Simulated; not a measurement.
# K2Ho2S4, PBE: a self-consistent calculation at fixed positions

Program: an electronic-structure code (development build), plane waves with its own PAW datasets. The cell is strained, with displaced atoms. It was generated, and needn't be a real material.

## Input

Lengths are in Å, energies in eV and positions fractional. Keys for the starting density, mixing and convergence are left out.

```yaml
crystal:
  lattice:
    - [6.241946, 3.583082, 0.043715]
    - [-1.998276, 3.440409, 0.07457]
    - [-2.067521, 1.263426, 7.743686]
  atoms:
    - { symbol: K, position: [0.996559, 0.014302, 0.994141] }
    - { symbol: K, position: [0.494704, 0.497517, 0.005678] }
    - { symbol: Ho, position: [0.244618, 0.268272, 0.494171] }
    - { symbol: Ho, position: [0.76193, 0.740424, 0.505223] }
    - { symbol: S, position: [0.127076, 0.646158, 0.69909] }
    - { symbol: S, position: [0.619755, 0.118263, 0.710272] }
    - { symbol: S, position: [0.377679, 0.831169, 0.291315] }
    - { symbol: S, position: [0.874819, 0.334345, 0.300625] }
kpoints:
  mp_grid: { grid: [3, 5, 3], shift: [0.5, 0.0, 0.0] }
magnetization:
  spin_polarized: false
scf:
  occupations: { method: fermi_dirac }
  lower_state_search: "off"
hamiltonian:
  pseudopotentials: { kind: paw }
  xc: pbe
basis:
  ecutwfc: 420
```

## Result

- Free energy: -29331.0966 eV per cell, -3666.3871 eV per atom (its zero depends on the PAW datasets)
- Energy extrapolated to zero smearing: -29330.3966 eV per cell
- Valence electrons: 84
- k-points at the start of the run: 23
- Spin: not polarised

Electrons near each atom are the smooth valence density's integral over a sphere (radii in Å: K 1.40, Ho 1.40, S 1.32). The spheres may overlap, only waves up to 11 Å⁻¹ are summed, and the values aren't ionic charges.

| Atom | Electrons |
|---|---|
| K 1 | 7.83 |
| K 2 | 7.84 |
| Ho 3 | 18.84 |
| Ho 4 | 18.83 |
| S 5 | 5.32 |
| S 6 | 5.27 |
| S 7 | 5.30 |
| S 8 | 5.32 |

Long-wave Fourier components of the smooth valence density, as the integral over the cell of the density times exp(-iG·r), in electrons:

| h k l | d, Å | Re | Im |
|---|---|---|---|
| 0 0 1 | 7.709 | -28.7 | -0.05 |
| 1 0 0 | 7.124 | 1.80 | -0.24 |
| 1 0 -1 | 5.647 | -1.16 | -0.42 |
| 1 0 1 | 4.897 | -3.38 | 0.44 |
| 0 1 1 | 3.885 | 1.53 | 0.18 |
| 0 0 2 | 3.855 | 30.5 | 0.19 |
| 0 1 0 | 3.817 | -2.32 | -0.08 |
| 1 0 -2 | 3.612 | 0.68 | -0.85 |
| 2 0 0 | 3.562 | -17.9 | 1.87 |
| 1 -1 -1 | 3.463 | -16.3 | 0.40 |
| 2 0 -1 | 3.424 | 27.8 | -0.71 |
| 1 1 0 | 3.415 | -16.0 | 1.48 |
| 1 1 1 | 3.361 | 27.5 | -2.84 |
| 1 -1 0 | 3.316 | 27.2 | 2.27 |

This state isn't known to be the ground state. Spin polarisation was switched off, and a magnetic state may lie much lower.
